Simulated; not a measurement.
# Sb4Ti2, HSE06: a self-consistent calculation at fixed positions

Program: an electronic-structure code (development build), plane waves with its own PAW datasets. The cell is strained, with displaced atoms. It was generated, and needn't be a real material.

## Input

Lengths are in Å, energies in eV and positions fractional. Keys for the starting density, mixing and convergence are left out.

```yaml
crystal:
  lattice:
    - [-3.303029, 3.288173, 2.892731]
    - [3.343981, -3.280811, 2.931183]
    - [3.420172, 3.397954, -2.884305]
  atoms:
    - { symbol: Sb, position: [0.656543, 0.146562, 0.804491] }
    - { symbol: Sb, position: [0.148882, 0.363577, 0.50162] }
    - { symbol: Sb, position: [0.330002, 0.869832, 0.211114] }
    - { symbol: Sb, position: [0.885795, 0.670778, 0.529569] }
    - { symbol: Ti, position: [0.24614, 0.236049, 0.011106] }
    - { symbol: Ti, position: [0.77301, 0.757688, 0.996974] }
kpoints:
  mp_grid: { grid: [3, 3, 2], shift: [0, 0, 0] }
magnetization:
  spin_polarized: false
scf:
  occupations: { method: fermi_dirac }
hamiltonian:
  pseudopotentials: { kind: paw }
  xc: hse06
basis:
  ecutwfc: 420
```

## Result

The hybrid ran on the mesh above. Its free energy and density were then corrected to a 4×4×4 mesh, by adding the change that a PBE run showed between the two meshes.

- Free energy: -30955.0364 eV per cell, -5159.1727 eV per atom (its zero depends on the PAW datasets)
- Valence electrons: 84
- k-points at the start of the run: 10
- Spin: not polarised

Electrons near each atom are the smooth valence density's integral over a sphere (radii in Å: Sb 1.40, Ti 1.40). The spheres may overlap, only waves up to 11 Å⁻¹ are summed, and the values aren't ionic charges.

| Atom | Electrons |
|---|---|
| Sb 1 | 13.16 |
| Sb 2 | 13.17 |
| Sb 3 | 13.21 |
| Sb 4 | 13.19 |
| Ti 5 | 10.85 |
| Ti 6 | 10.86 |

Long-wave Fourier components of the smooth valence density, as its integral over the cell times exp(-iG·r), in electrons:

| h k l | d, Å | Re | Im |
|---|---|---|---|
| 0 0 1 | 4.838 | 2.56 | 1.49 |
| 1 -1 0 | 4.672 | 1.03 | -3.72 |
| 0 1 0 | 4.443 | 3.09 | 0.68 |
| 1 0 0 | 4.395 | 5.10 | -2.28 |
| 0 1 -1 | 4.386 | 4.23 | 0.00 |
| 1 0 -1 | 4.382 | 3.68 | 1.44 |
| 1 -1 -1 | 3.380 | 7.33 | -1.90 |
| 1 -1 1 | 3.341 | 4.68 | -1.80 |
| 1 1 -1 | 2.912 | 20.7 | -1.16 |
| 0 1 1 | 2.724 | 23.2 | -3.16 |
| 1 0 1 | 2.703 | -26.8 | 2.48 |
| 1 0 -2 | 2.693 | 25.5 | 2.80 |
| 0 1 -2 | 2.684 | -24.6 | -1.56 |
| 1 -2 0 | 2.662 | -25.9 | -3.41 |

This state isn't known to be the ground state.
